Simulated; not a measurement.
# Cl3CsK, PBE: a self-consistent calculation at fixed positions

Program: an electronic-structure code (development build), plane waves with its own PAW datasets. The cell is a known structure type with other elements put in, then strained and with its atoms displaced. It was generated, and needn't be a real material.

## Input

Lengths are in Å, energies in eV and positions fractional. Keys for the starting density, mixing and convergence are left out.

```yaml
crystal:
  lattice:
    - [5.802994, -0.04228, -0.085852]
    - [-0.04228, 5.825492, 0.016407]
    - [-0.085852, 0.016407, 5.727529]
  atoms:
    - { symbol: Cl, position: [0.004867, 0.526533, 0.493103] }
    - { symbol: Cl, position: [0.476406, 0.976964, 0.513106] }
    - { symbol: Cl, position: [0.482679, 0.503993, 0.967336] }
    - { symbol: Cs, position: [0.994026, 0.994733, 0.016443] }
    - { symbol: K, position: [0.495473, 0.521043, 0.459305] }
kpoints:
  mp_grid: { grid: [3, 3, 3], shift: [0.0, 0.0, 0.0] }
magnetization:
  spin_polarized: false
scf:
  occupations: { method: fermi_dirac, width: 0.0569 }
  lower_state_search: "off"
hamiltonian:
  pseudopotentials: { kind: paw }
  xc: pbe
basis:
  ecutwfc: 420
```

## Result

- Free energy: -10453.5382 eV per cell, -2090.7076 eV per atom (its zero depends on the PAW datasets)
- Energy extrapolated to zero smearing: -10453.4729 eV per cell
- Valence electrons: 39
- k-points at the start of the run: 14
- Spin: not polarised

Electrons near each atom are the smooth valence density's integral over a sphere (radii in Å: Cl 1.28, Cs 1.40, K 1.40). The spheres may overlap, only waves up to 11 Å⁻¹ are summed, and the values aren't ionic charges.

| Atom | Electrons |
|---|---|
| Cl 1 | 6.10 |
| Cl 2 | 6.11 |
| Cl 3 | 6.10 |
| Cs 4 | 6.66 |
| K 5 | 7.94 |

Long-wave Fourier components of the smooth valence density, as its integral over the cell times exp(-iG·r), in electrons:

| h k l | d, Å | Re | Im |
|---|---|---|---|
| 0 1 0 | 5.825 | -6.91 | 3.19 |
| 1 0 0 | 5.801 | -6.89 | -1.69 |
| 0 0 1 | 5.726 | -6.88 | -1.06 |
| 1 -1 0 | 4.140 | 6.17 | 1.00 |
| 1 0 -1 | 4.137 | 5.94 | 1.22 |
| 0 1 1 | 4.094 | 6.18 | -1.35 |
| 1 1 0 | 4.081 | 6.40 | -0.36 |
| 0 1 -1 | 4.072 | 5.78 | -2.76 |
| 1 0 1 | 4.016 | 6.05 | 0.21 |
| 1 -1 -1 | 3.396 | 10.4 | 1.38 |
| 1 1 -1 | 3.350 | 10.1 | 2.63 |
| 1 -1 1 | 3.316 | 10.3 | -0.85 |
| 1 1 1 | 3.297 | 9.78 | 0.40 |
| 0 2 0 | 2.913 | 17.3 | -1.39 |

This state isn't known to be the ground state.
